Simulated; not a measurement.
# Ta7C7, a composed functional: a self-consistent calculation at fixed positions

Program: an electronic-structure code (development build), plane waves with its own PAW datasets. The cell is a slab in vacuum. It was generated, and needn't be a real material.

## Input

Lengths are in Å, energies in eV and positions fractional. Keys for the starting density, mixing and convergence are left out.

```yaml
crystal:
  lattice:
    - [3.04943, 0.0, 0.0]
    - [1.477316, -2.625396, 0.0]
    - [0.0, 0.0, 33.67463917]
  atoms:
    - { symbol: Ta, position: [0.074259, 0.047207, 0.25241547] }
    - { symbol: Ta, position: [0.420182, 0.346008, 0.3297731] }
    - { symbol: Ta, position: [0.729839, 0.701307, 0.40358786] }
    - { symbol: Ta, position: [0.078144, 0.93803, 0.48273477] }
    - { symbol: Ta, position: [0.341428, 0.328388, 0.56137633] }
    - { symbol: Ta, position: [0.722779, 0.588597, 0.63188111] }
    - { symbol: Ta, position: [0.966322, 0.925178, 0.70485984] }
    - { symbol: C, position: [0.657702, 0.768356, 0.29033433] }
    - { symbol: C, position: [0.029996, 0.041867, 0.3648648] }
    - { symbol: C, position: [0.331486, 0.342796, 0.4453725] }
    - { symbol: C, position: [0.739982, 0.631626, 0.51492015] }
    - { symbol: C, position: [0.968364, 0.998655, 0.59782882] }
    - { symbol: C, position: [0.328864, 0.270553, 0.6706065] }
    - { symbol: C, position: [0.646207, 0.557144, 0.74758453] }
kpoints:
  mp_grid: { grid: [7, 7, 1], shift: [0.0, 0.0, 0.0] }
magnetization:
  spin_polarized: false
scf:
  occupations: { method: fermi_dirac }
  lower_state_search: "off"
hamiltonian:
  pseudopotentials: { kind: paw }
  xc: { exchange: { b88: 0.17, slater: 0.83 }, correlation: lda }
efield:
  axis: 3
  dipole_correction: true
  amplitude: 0.091
basis:
  ecutwfc: 420
```

## Result

- Free energy: -69936.3535 eV per cell, -4995.4538 eV per atom (its zero depends on the PAW datasets)
- Energy extrapolated to zero smearing: -69936.2327 eV per cell
- Valence electrons: 119
- k-points at the start of the run: 25
- Spin: not polarised

Electrons near each atom are the smooth valence density's integral over a sphere (radii in Å: Ta 1.40, C 1.06). The spheres may overlap, only waves up to 11 Å⁻¹ are summed, and the values aren't ionic charges.

| Atom | Electrons |
|---|---|
| Ta 1 | 11.47 |
| Ta 2 | 12.06 |
| Ta 3 | 11.82 |
| Ta 4 | 12.18 |
| Ta 5 | 11.82 |
| Ta 6 | 12.24 |
| Ta 7 | 11.90 |
| C 8 | 4.22 |
| C 9 | 4.31 |
| C 10 | 4.19 |
| C 11 | 4.22 |
| C 12 | 4.44 |
| C 13 | 4.32 |
| C 14 | 3.40 |

Long-wave Fourier components of the smooth valence density, as its integral over the cell times exp(-iG·r), in electrons:

| h k l | d, Å | Re | Im |
|---|---|---|---|
| 0 0 1 | 33.675 | -70.7 | -4.26 |
| 0 0 2 | 16.837 | -7.13 | -2.15 |
| 0 0 3 | 11.225 | 23.4 | 5.87 |
| 0 0 4 | 8.419 | 4.17 | 1.63 |
| 0 0 5 | 6.735 | -10.4 | -5.26 |
| 0 0 6 | 5.612 | -4.48 | -1.69 |
| 0 0 7 | 4.811 | 4.46 | 3.19 |
| 0 0 8 | 4.209 | 6.19 | 5.87 |
| 0 0 9 | 3.742 | -4.79 | -8.02 |
| 0 0 10 | 3.368 | -1.48 | -1.76 |
| 0 0 11 | 3.061 | -2.14 | 3.79 |
| 0 0 12 | 2.806 | 6.38 | 10.9 |
| 1 0 0 | 2.658 | 5.44 | 1.50 |
| 1 0 1 | 2.649 | -6.32 | 1.46 |

This state isn't known to be the ground state.
